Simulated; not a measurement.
# Tl4, a composed functional: a self-consistent calculation at fixed positions

Program: an electronic-structure code (development build), plane waves with its own PAW datasets. The cell is a known structure type with other elements put in, then strained and with its atoms displaced. It was generated, and needn't be a real material.

## Input

Lengths are in Å, energies in eV and positions fractional. Keys for the starting density, mixing and convergence are left out.

```yaml
crystal:
  lattice:
    - [4.101895, 0.04035, -0.102046]
    - [1.99406, -5.892051, -0.00535]
    - [0.116946, 0.037125, -4.776333]
  atoms:
    - { symbol: Tl, position: [0.414337, 0.230151, 0.808602] }
    - { symbol: Tl, position: [0.646587, 0.807638, 0.231345] }
    - { symbol: Tl, position: [0.129581, 0.733841, 0.722784] }
    - { symbol: Tl, position: [0.846457, 0.258329, 0.214219] }
kpoints:
  mp_grid: { grid: [5, 3, 4], shift: [0.0, 0.0, 0.0] }
magnetization:
  spin_polarized: false
scf:
  occupations: { method: tetrahedron }
  lower_state_search: "off"
hamiltonian:
  pseudopotentials: { kind: paw }
  xc: { exchange: pbe, correlation: vwn5 }
basis:
  ecutwfc: 420
```

## Result

- Free energy: -46162.4804 eV per cell, -11540.6201 eV per atom (its zero depends on the PAW datasets)
- Valence electrons: 52
- k-points at the start of the run: 31
- Spin: not polarised

Electrons near each atom are the smooth valence density's integral over a sphere (radii in Å: Tl 1.40). The spheres may overlap, only waves up to 11 Å⁻¹ are summed, and the values aren't ionic charges.

| Atom | Electrons |
|---|---|
| Tl 1 | 11.40 |
| Tl 2 | 11.35 |
| Tl 3 | 11.33 |
| Tl 4 | 11.38 |

Long-wave Fourier components of the smooth valence density, as its integral over the cell times exp(-iG·r), in electrons:

| h k l | d, Å | Re | Im |
|---|---|---|---|
| 0 1 0 | 5.911 | 3.51 | -0.66 |
| 0 0 1 | 4.772 | 5.20 | -0.49 |
| 1 0 0 | 3.894 | -1.82 | 3.29 |
| 1 1 0 | 3.849 | -1.13 | 5.62 |
| 0 1 -1 | 3.740 | 1.61 | -2.99 |
| 0 1 1 | 3.686 | -0.04 | -7.72 |
| 1 0 1 | 3.096 | 17.3 | 0.98 |
| 1 1 1 | 3.058 | -18.6 | 1.69 |
| 0 2 0 | 2.955 | -25.1 | 2.17 |
| 1 0 -1 | 2.944 | -21.4 | 1.99 |
| 1 1 -1 | 2.937 | 14.2 | -1.81 |
| 1 -1 0 | 2.868 | -4.68 | -0.99 |
| 1 2 0 | 2.814 | -5.41 | -3.03 |
| 0 2 -1 | 2.529 | -9.40 | 1.11 |

This state isn't known to be the ground state.
